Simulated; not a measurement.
# Fe4F12, a composed functional: a self-consistent calculation at fixed positions

Program: an electronic-structure code (development build), plane waves with its own PAW datasets. The cell is a known structure type with other elements put in, then strained and with its atoms displaced. It was generated, and needn't be a real material.

## Input

Lengths are in Å, energies in eV and positions fractional. Keys for the starting density, mixing and convergence are left out.

```yaml
crystal:
  lattice:
    - [5.694642, 0.021696, -0.00845]
    - [0.023383, 6.165391, -0.013097]
    - [-0.005825, -0.008378, 3.949825]
  atoms:
    - { symbol: Fe, position: [0.388855, 0.252404, 0.08795], spin: 4.0 }
    - { symbol: Fe, position: [0.154583, 0.723717, 0.598926], spin: 4.0 }
    - { symbol: Fe, position: [0.85336, 0.210622, 0.390231], spin: 4.0 }
    - { symbol: Fe, position: [0.622785, 0.760134, 0.976712], spin: 4.0 }
    - { symbol: F, position: [0.553338, 0.270387, 0.599587], spin: 0.0 }
    - { symbol: F, position: [0.995348, 0.712806, 0.101275], spin: 0.0 }
    - { symbol: F, position: [0.027703, 0.303028, 0.999432], spin: 0.0 }
    - { symbol: F, position: [0.465039, 0.72701, 0.487611], spin: 0.0 }
    - { symbol: F, position: [0.124724, 0.043445, 0.413376], spin: 0.0 }
    - { symbol: F, position: [0.364798, 0.939017, 0.868565], spin: 0.0 }
    - { symbol: F, position: [0.591674, 0.41087, 0.096861], spin: 0.0 }
    - { symbol: F, position: [0.809081, 0.53501, 0.64299], spin: 0.0 }
    - { symbol: F, position: [0.896515, 0.904952, 0.609593], spin: 0.0 }
    - { symbol: F, position: [0.670941, 0.069341, 0.114182], spin: 0.0 }
    - { symbol: F, position: [0.340457, 0.588826, 0.891775], spin: 0.0 }
    - { symbol: F, position: [0.196968, 0.402255, 0.382977], spin: 0.0 }
kpoints:
  mp_grid: { grid: [3, 3, 5], shift: [0.0, 0.5, 0.0] }
magnetization:
  spin_polarized: true
scf:
  occupations: { method: gaussian, width: 0.0177 }
hamiltonian:
  pseudopotentials: { kind: paw }
  xc: { exchange: pbe, correlation: vwn5 }
basis:
  ecutwfc: 420
```

## Result

- Free energy: -27832.6036 eV per cell, -1739.5377 eV per atom (its zero depends on the PAW datasets)
- Energy extrapolated to zero smearing: -27832.6036 eV per cell
- Valence electrons: 148
- k-points at the start of the run: 23
- Spin: collinear
- Total spin moment of the cell: about 0.0 μB

Electrons near each atom are the smooth valence density's integral over a sphere (radii in Å: Fe 1.40, F 0.96). The spheres may overlap, only waves up to 11 Å⁻¹ are summed, and the values aren't ionic charges. The spin moments are the program's own, from other spheres that don't overlap.

| Atom | Electrons | Spin moment, μB |
|---|---|---|
| Fe 1 | 17.43 | -3.08 |
| Fe 2 | 16.43 | -3.59 |
| Fe 3 | 16.39 | 3.52 |
| Fe 4 | 15.56 | 3.64 |
| F 5 | 6.79 | -0.01 |
| F 6 | 6.74 | -0.06 |
| F 7 | 6.77 | 0.08 |
| F 8 | 6.83 | 0.00 |
| F 9 | 6.83 | 0.04 |
| F 10 | 6.83 | 0.01 |
| F 11 | 7.07 | -0.16 |
| F 12 | 6.73 | 0.05 |
| F 13 | 6.83 | 0.04 |
| F 14 | 6.91 | 0.11 |
| F 15 | 6.90 | -0.05 |
| F 16 | 6.82 | -0.14 |

Long-wave Fourier components of the smooth valence density, as its integral over the cell times exp(-iG·r), in electrons:

| h k l | d, Å | Re | Im |
|---|---|---|---|
| 0 1 0 | 6.165 | -2.85 | -0.37 |
| 1 0 0 | 5.694 | -5.97 | -1.76 |
| 1 1 0 | 4.199 | 9.62 | 7.35 |
| 1 -1 0 | 4.167 | -2.35 | 3.39 |
| 0 0 1 | 3.950 | 3.38 | -3.69 |
| 0 1 -1 | 3.332 | 24.4 | 2.27 |
| 0 1 1 | 3.319 | -30.8 | -4.16 |
| 1 0 -1 | 3.250 | -31.2 | 4.62 |
| 1 0 1 | 3.241 | -22.4 | -0.07 |
| 0 2 0 | 3.083 | -37.1 | -1.79 |
| 1 1 -1 | 2.884 | -31.3 | -1.35 |
| 1 1 1 | 2.870 | -23.3 | 2.36 |
| 1 -1 1 | 2.868 | 19.3 | -5.90 |
| 1 -1 -1 | 2.866 | 5.87 | 7.55 |

This state isn't known to be the ground state.
